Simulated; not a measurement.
# AlPd3B, HSE06: a self-consistent calculation at fixed positions

Program: an electronic-structure code (development build), plane waves with its own PAW datasets. The cell is a known structure type with other elements put in, at an estimated volume. It was generated, and needn't be a real material.

## Input

Lengths are in Å, energies in eV and positions fractional. Keys for the starting density, mixing and convergence are left out.

```yaml
crystal:
  lattice:
    - [3.866525, 0.0, 0.0]
    - [0.0, 3.866525, 0.0]
    - [0.0, 0.0, 3.866525]
  atoms:
    - { symbol: Al, position: [0.0, 0.0, 0.0] }
    - { symbol: Pd, position: [0.0, 0.5, 0.5] }
    - { symbol: Pd, position: [0.5, 0.0, 0.5] }
    - { symbol: Pd, position: [0.5, 0.5, 0.0] }
    - { symbol: B, position: [0.5, 0.5, 0.5] }
kpoints:
  mp_grid: { grid: [3, 3, 3], shift: [0, 0, 0] }
magnetization:
  spin_polarized: false
scf:
  occupations: { method: fermi_dirac }
hamiltonian:
  pseudopotentials: { kind: paw }
  xc: hse06
basis:
  ecutwfc: 420
```

## Result

The hybrid ran on the mesh above. Its free energy and density were then corrected to a 5×5×5 mesh, by adding the change that a PBE run showed between the two meshes.

- Free energy: -21620.4019 eV per cell, -4324.0804 eV per atom (its zero depends on the PAW datasets)
- Valence electrons: 60
- k-points at the start of the run: 4
- Spin: not polarised

Electrons near each atom are the smooth valence density's integral over a sphere (radii in Å: Al 1.40, Pd 1.40, B 1.15). The spheres may overlap, only waves up to 11 Å⁻¹ are summed, and the values aren't ionic charges.

| Atom | Electrons |
|---|---|
| Al 1 | 2.19 |
| Pd 2 | 18.10 |
| Pd 3 | 18.10 |
| Pd 4 | 18.10 |
| B 5 | 4.34 |

Long-wave Fourier components of the smooth valence density, as its integral over the cell times exp(-iG·r), in electrons:

| h k l | d, Å | Re | Im |
|---|---|---|---|
| 0 0 1 | 3.866 | -14.5 | 0.00 |
| 0 1 0 | 3.866 | -14.5 | 0.00 |
| 1 0 0 | 3.866 | -14.5 | 0.00 |
| 0 1 1 | 2.734 | -9.37 | 0.00 |
| 0 1 -1 | 2.734 | -9.37 | 0.00 |
| 1 0 1 | 2.734 | -9.37 | 0.00 |
| 1 0 -1 | 2.734 | -9.37 | 0.00 |
| 1 1 0 | 2.734 | -9.37 | 0.00 |
| 1 -1 0 | 2.734 | -9.37 | 0.00 |
| 1 1 1 | 2.232 | 25.0 | 0.00 |
| 1 1 -1 | 2.232 | 25.0 | 0.00 |
| 1 -1 1 | 2.232 | 25.0 | 0.00 |
| 1 -1 -1 | 2.232 | 25.0 | 0.00 |
| 0 0 2 | 1.933 | 21.3 | 0.00 |

This state isn't known to be the ground state.
